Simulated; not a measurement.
# Pd4S2, r2SCAN: a self-consistent calculation at fixed positions

Program: an electronic-structure code (development build), plane waves with its own PAW datasets. The cell is a known structure type with other elements put in, then strained and with its atoms displaced. It was generated, and needn't be a real material.

## Input

Lengths are in Å, energies in eV and positions fractional. Keys for the starting density, mixing and convergence are left out.

```yaml
crystal:
  lattice:
    - [-0.065156, 3.748914, 3.572348]
    - [3.432502, -0.052209, 3.559401]
    - [3.466258, 3.769723, -0.085966]
  atoms:
    - { symbol: Pd, position: [0.621876, 0.675194, 0.605481] }
    - { symbol: Pd, position: [0.053493, 0.673923, 0.669831] }
    - { symbol: Pd, position: [0.669125, 0.633536, 0.115061] }
    - { symbol: Pd, position: [0.650572, 0.176835, 0.573313] }
    - { symbol: S, position: [0.994299, 0.022444, 0.944013] }
    - { symbol: S, position: [0.252226, 0.201512, 0.28418] }
kpoints:
  mp_grid: { grid: [4, 4, 4], shift: [0.0, 0.5, 0.5] }
magnetization:
  spin_polarized: false
scf:
  occupations: { method: fermi_dirac }
  lower_state_search: "off"
hamiltonian:
  pseudopotentials: { kind: paw }
  xc: r2scan
basis:
  ecutwfc: 500
```

## Result

- Free energy: -29748.9697 eV per cell, -4958.1616 eV per atom (its zero depends on the PAW datasets)
- Energy extrapolated to zero smearing: -29748.8679 eV per cell
- Valence electrons: 84
- k-points at the start of the run: 32
- Spin: not polarised

Electrons near each atom are the smooth valence density's integral over a sphere (radii in Å: Pd 1.40, S 1.32). The spheres may overlap, only waves up to 11 Å⁻¹ are summed, and the values aren't ionic charges.

| Atom | Electrons |
|---|---|
| Pd 1 | 17.55 |
| Pd 2 | 17.85 |
| Pd 3 | 17.78 |
| Pd 4 | 17.57 |
| S 5 | 5.10 |
| S 6 | 5.06 |

Long-wave Fourier components of the smooth valence density, as its integral over the cell times exp(-iG·r), in electrons:

| h k l | d, Å | Re | Im |
|---|---|---|---|
| 0 0 1 | 4.234 | -17.4 | 15.7 |
| 1 0 0 | 4.205 | -8.26 | 25.4 |
| 0 1 0 | 4.176 | -11.2 | 18.9 |
| 1 1 1 | 4.100 | -20.0 | -10.8 |
| 1 0 1 | 3.785 | 4.56 | 1.85 |
| 1 1 0 | 3.607 | -3.72 | -1.67 |
| 0 1 1 | 3.481 | -9.82 | 2.80 |
| 0 1 -1 | 2.638 | 4.63 | 2.91 |
| 2 1 1 | 2.586 | 2.22 | -9.52 |
| 1 -1 0 | 2.574 | 5.70 | -7.88 |
| 1 1 2 | 2.550 | 2.50 | 0.84 |
| 1 0 -1 | 2.541 | 5.44 | -9.34 |
| 1 2 1 | 2.470 | 3.99 | 2.59 |
| 1 0 2 | 2.267 | 8.65 | 17.9 |

This state isn't known to be the ground state.
